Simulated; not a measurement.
# Mo2O2Ni, PBE +U: a self-consistent calculation at fixed positions

Program: an electronic-structure code (development build), plane waves with its own PAW datasets. The cell is a known structure type with other elements put in, then strained and with its atoms displaced. It was generated, and needn't be a real material.

## Input

Lengths are in Å, energies in eV and positions fractional. Keys for the starting density, mixing and convergence are left out.

```yaml
crystal:
  lattice:
    - [2.769872, -0.007305, -0.009809]
    - [-1.391262, 2.402315, -0.004794]
    - [-1.414068, 0.772353, 7.570483]
  atoms:
    - { symbol: Mo, position: [0.216171, 0.847653, 0.621035] }
    - { symbol: Mo, position: [0.753404, 0.157437, 0.325902] }
    - { symbol: O, position: [0.441854, 0.653355, 0.131134] }
    - { symbol: O, position: [0.592605, 0.36154, 0.899542] }
    - { symbol: Ni, position: [0.932931, 0.916372, 0.003801] }
kpoints:
  mp_grid: { grid: [7, 7, 3], shift: [0.0, 0.5, 0.0] }
magnetization:
  spin_polarized: true
scf:
  occupations: { method: fermi_dirac }
hamiltonian:
  pseudopotentials: { kind: paw }
  xc: pbe
  hubbard:
    projectors: all-electron-ortho-atomic
    sites:
      - { species: Mo, l: d, u_eff: 2.41 }
      - { species: Ni, l: d, u_eff: 6.61 }
    double_counting: amf
basis:
  ecutwfc: 420
```

## Result

- Free energy: -16882.5152 eV per cell, -3376.5030 eV per atom (its zero depends on the PAW datasets)
- Energy extrapolated to zero smearing: -16882.4695 eV per cell
- Valence electrons: 58
- k-points at the start of the run: 74
- Spin: collinear
- Total spin moment of the cell: about -0.4 μB

Electrons near each atom are the smooth valence density's integral over a sphere (radii in Å: Mo 1.40, O 0.95, Ni 1.38). The spheres may overlap, only waves up to 11 Å⁻¹ are summed, and the values aren't ionic charges. The spin moments are the program's own, from other spheres that don't overlap.

| Atom | Electrons | Spin moment, μB |
|---|---|---|
| Mo 1 | 12.82 | -0.04 |
| Mo 2 | 13.17 | -0.03 |
| O 3 | 6.07 | -0.05 |
| O 4 | 5.98 | -0.06 |
| Ni 5 | 20.52 | -0.17 |

Long-wave Fourier components of the smooth valence density, as its integral over the cell times exp(-iG·r), in electrons:

| h k l | d, Å | Re | Im |
|---|---|---|---|
| 0 0 1 | 7.569 | 10.5 | -3.71 |
| 0 0 2 | 3.784 | 11.1 | -2.53 |
| 0 0 3 | 2.523 | 18.3 | 6.16 |
| 1 -1 -1 | 2.391 | 7.18 | -1.12 |
| 0 1 0 | 2.387 | 12.4 | 6.04 |
| 1 0 0 | 2.377 | 5.58 | 5.77 |
| 1 -1 0 | 2.351 | 4.54 | -2.25 |
| 1 0 -1 | 2.347 | -1.76 | 5.81 |
| 0 1 1 | 2.343 | -0.36 | 3.81 |
| 0 1 -1 | 2.216 | 6.04 | 5.01 |
| 1 -1 -2 | 2.216 | 13.2 | -3.43 |
| 1 0 1 | 2.197 | 10.9 | 7.62 |
| 1 0 -2 | 2.126 | 20.7 | 3.02 |
| 1 -1 1 | 2.123 | 24.9 | 0.41 |

This state isn't known to be the ground state.
